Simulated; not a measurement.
# As4Sc4, PBE: a self-consistent calculation at fixed positions

Program: an electronic-structure code (development build), plane waves with its own PAW datasets. The cell is strained, with displaced atoms. It was generated, and needn't be a real material.

## Input

Lengths are in Å, energies in eV and positions fractional. Keys for the starting density, mixing and convergence are left out.

```yaml
crystal:
  lattice:
    - [-2.741317, 5.465799, 2.730466]
    - [2.737968, -2.742578, 5.476942]
    - [2.727474, 2.7272, -0.002442]
  atoms:
    - { symbol: As, position: [0.253789, 0.35419, 0.898864] }
    - { symbol: As, position: [0.23838, 0.874062, 0.438475] }
    - { symbol: As, position: [0.804551, 0.119566, 0.630287] }
    - { symbol: As, position: [0.740014, 0.640162, 0.108296] }
    - { symbol: Sc, position: [0.004331, 0.994363, 0.958879] }
    - { symbol: Sc, position: [0.998549, 0.478472, 0.482316] }
    - { symbol: Sc, position: [0.494779, 0.748823, 0.730511] }
    - { symbol: Sc, position: [0.51487, 0.248041, 0.199296] }
kpoints:
  mp_grid: { grid: [3, 3, 5], shift: [0.5, 0.0, 0.0] }
magnetization:
  spin_polarized: false
scf:
  occupations: { method: fermi_dirac, width: 0.0467 }
  lower_state_search: "off"
hamiltonian:
  pseudopotentials: { kind: paw }
  xc: pbe
basis:
  ecutwfc: 420
```

## Result

- Free energy: -27977.1588 eV per cell, -3497.1449 eV per atom (its zero depends on the PAW datasets)
- Energy extrapolated to zero smearing: -27977.1549 eV per cell
- Valence electrons: 104
- k-points at the start of the run: 23
- Spin: not polarised

Electrons near each atom are the smooth valence density's integral over a sphere (radii in Å: As 1.40, Sc 1.40). The spheres may overlap, only waves up to 11 Å⁻¹ are summed, and the values aren't ionic charges.

| Atom | Electrons |
|---|---|
| As 1 | 14.31 |
| As 2 | 14.34 |
| As 3 | 14.41 |
| As 4 | 14.27 |
| Sc 5 | 9.91 |
| Sc 6 | 9.55 |
| Sc 7 | 9.55 |
| Sc 8 | 9.50 |

Long-wave Fourier components of the smooth valence density, as its integral over the cell times exp(-iG·r), in electrons:

| h k l | d, Å | Re | Im |
|---|---|---|---|
| 0 1 0 | 6.606 | 2.73 | -0.85 |
| 1 0 0 | 6.315 | 4.46 | -0.38 |
| 1 -1 0 | 5.025 | 6.21 | 2.76 |
| 1 1 0 | 4.212 | 2.85 | -4.13 |
| 0 0 1 | 3.690 | 0.95 | 5.07 |
| 1 0 1 | 3.688 | -3.00 | 6.41 |
| 0 2 0 | 3.303 | -4.44 | 1.91 |
| 1 -1 1 | 3.294 | 5.43 | -1.04 |
| 0 1 1 | 3.292 | -4.46 | 1.39 |
| 1 -2 0 | 3.163 | -14.3 | 0.86 |
| 2 0 0 | 3.158 | -13.2 | 3.29 |
| 0 1 -1 | 3.155 | -14.6 | -9.77 |
| 1 1 1 | 3.151 | -15.1 | 12.6 |
| 2 -1 0 | 3.065 | -5.43 | 5.81 |

This state isn't known to be the ground state.
